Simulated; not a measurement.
# YO3H3, a composed functional: a self-consistent calculation at fixed positions

Program: an electronic-structure code (development build), plane waves with its own PAW datasets. The system is an isolated atom, molecule or cluster in a periodic box.

## Input

Lengths are in Å, energies in eV and positions fractional. Keys for the starting density, mixing and convergence are left out.

```yaml
crystal:
  lattice:
    - [14.342078, 0.0, 0.0]
    - [0.0, 14.342078, 0.0]
    - [0.0, 0.0, 14.342078]
  atoms:
    - { symbol: "Y", position: [0.5, 0.5, 0.5] }
    - { symbol: O, position: [0.682850098, 0.5, 0.5] }
    - { symbol: H, position: [0.711437308, 0.5, 0.561357916] }
    - { symbol: O, position: [0.408574951, 0.65835283, 0.5] }
    - { symbol: H, position: [0.394281346, 0.68311008, 0.561357916] }
    - { symbol: O, position: [0.408574951, 0.34164717, 0.5] }
    - { symbol: H, position: [0.394281346, 0.31688992, 0.561357916] }
kpoints:
  mp_grid: { grid: [1, 1, 1], shift: [0.0, 0.0, 0.0] }
magnetization:
  spin_polarized: false
scf:
  occupations: { method: gaussian, width: 0.0387 }
  lower_state_search: "off"
hamiltonian:
  pseudopotentials: { kind: paw }
  xc:
    exchange: { pbe: { weight: 1.0, kappa: 0.629, mu: 0.1579 } }
    correlation: pbesol
basis:
  ecutwfc: 420
```

## Result

- Free energy: -5550.1306 eV per cell, -792.8758 eV per atom (its zero depends on the PAW datasets)
- Energy extrapolated to zero smearing: -5550.1306 eV per cell
- Valence electrons: 32
- k-points at the start of the run: 1
- Spin: not polarised

Electrons near each atom are the smooth valence density's integral over a sphere (radii in Å: Y 1.40, O 0.95, H 0.66). The spheres may overlap, only waves up to 11 Å⁻¹ are summed, and the values aren't ionic charges.

| Atom | Electrons |
|---|---|
| Y 1 | 8.46 |
| O 2 | 5.68 |
| H 3 | 1.04 |
| O 4 | 5.68 |
| H 5 | 1.04 |
| O 6 | 5.68 |
| H 7 | 1.04 |

Long-wave Fourier components of the smooth valence density, as its integral over the cell times exp(-iG·r), in electrons:

| h k l | d, Å | Re | Im |
|---|---|---|---|
| 0 0 1 | 14.342 | -31.2 | 0.88 |
| 0 1 0 | 14.342 | -24.4 | 0.00 |
| 1 0 0 | 14.342 | -24.4 | -1.32 |
| 0 1 1 | 10.141 | 23.8 | -0.56 |
| 0 1 -1 | 10.141 | 23.8 | 0.56 |
| 1 0 1 | 10.141 | 23.9 | 0.72 |
| 1 0 -1 | 10.141 | 23.7 | 1.85 |
| 1 1 0 | 10.141 | 18.2 | -2.37 |
| 1 -1 0 | 10.141 | 18.2 | -2.37 |
| 1 1 1 | 8.280 | -17.7 | 2.63 |
| 1 1 -1 | 8.280 | -17.9 | 1.99 |
| 1 -1 1 | 8.280 | -17.7 | 2.63 |
| 1 -1 -1 | 8.280 | -17.9 | 1.99 |
| 0 0 2 | 7.171 | 28.9 | -1.53 |

This state isn't known to be the ground state.
